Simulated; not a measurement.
# Sr4Br8, r2SCAN: a self-consistent calculation at fixed positions

Program: an electronic-structure code (development build), plane waves with its own PAW datasets. The cell is a known structure type with other elements put in, at an estimated volume. It was generated, and needn't be a real material.

## Input

Lengths are in Å, energies in eV and positions fractional. Keys for the starting density, mixing and convergence are left out.

```yaml
crystal:
  lattice:
    - [11.518031, 0.0, 0.0]
    - [0.0, 4.596748, 0.0]
    - [0.0, 0.0, 7.833158]
  atoms:
    - { symbol: Sr, position: [0.17, 0.25, 0.13] }
    - { symbol: Sr, position: [0.33, 0.75, 0.63] }
    - { symbol: Sr, position: [0.67, 0.25, 0.37] }
    - { symbol: Sr, position: [0.83, 0.75, 0.87] }
    - { symbol: Br, position: [0.392, 0.25, 0.377] }
    - { symbol: Br, position: [0.108, 0.75, 0.877] }
    - { symbol: Br, position: [0.892, 0.25, 0.123] }
    - { symbol: Br, position: [0.608, 0.75, 0.623] }
    - { symbol: Br, position: [0.38, 0.25, 0.883] }
    - { symbol: Br, position: [0.12, 0.75, 0.383] }
    - { symbol: Br, position: [0.88, 0.25, 0.617] }
    - { symbol: Br, position: [0.62, 0.75, 0.117] }
kpoints:
  mp_grid: { grid: [2, 4, 3], shift: [0.0, 0.0, 0.0] }
magnetization:
  spin_polarized: false
scf:
  occupations: { method: methfessel_paxton, width: 0.0666 }
  lower_state_search: "off"
hamiltonian:
  pseudopotentials: { kind: paw }
  xc: r2scan
basis:
  ecutwfc: 500
```

## Result

- Free energy: -36592.3385 eV per cell, -3049.3615 eV per atom (its zero depends on the PAW datasets)
- Energy extrapolated to zero smearing: -36592.3385 eV per cell
- Valence electrons: 96
- k-points at the start of the run: 12
- Spin: not polarised

Electrons near each atom are the smooth valence density's integral over a sphere (radii in Å: Sr 1.40, Br 1.40). The spheres may overlap, only waves up to 11 Å⁻¹ are summed, and the values aren't ionic charges.

| Atom | Electrons |
|---|---|
| Sr 1 | 7.96 |
| Sr 2 | 7.96 |
| Sr 3 | 7.96 |
| Sr 4 | 7.96 |
| Br 5 | 6.15 |
| Br 6 | 6.15 |
| Br 7 | 6.15 |
| Br 8 | 6.15 |
| Br 9 | 6.14 |
| Br 10 | 6.14 |
| Br 11 | 6.14 |
| Br 12 | 6.14 |

Long-wave Fourier components of the smooth valence density, as its integral over the cell times exp(-iG·r), in electrons:

| h k l | d, Å | Re | Im |
|---|---|---|---|
| 1 0 1 | 6.477 | 10.8 | 0.00 |
| 1 0 -1 | 6.477 | 10.8 | 0.00 |
| 2 0 0 | 5.759 | -9.92 | 0.00 |
| 2 0 1 | 4.640 | -16.4 | 0.00 |
| 2 0 -1 | 4.640 | 16.4 | 0.00 |
| 0 1 1 | 3.965 | -17.8 | 0.00 |
| 0 1 -1 | 3.965 | 17.8 | 0.00 |
| 0 0 2 | 3.917 | 0.67 | 0.00 |
| 1 1 1 | 3.749 | -14.8 | 0.00 |
| 1 1 -1 | 3.749 | -14.8 | 0.00 |
| 1 -1 1 | 3.749 | 14.8 | 0.00 |
| 1 -1 -1 | 3.749 | 14.8 | 0.00 |
| 1 0 2 | 3.708 | 1.23 | 0.00 |
| 1 0 -2 | 3.708 | -1.23 | 0.00 |

This state isn't known to be the ground state.
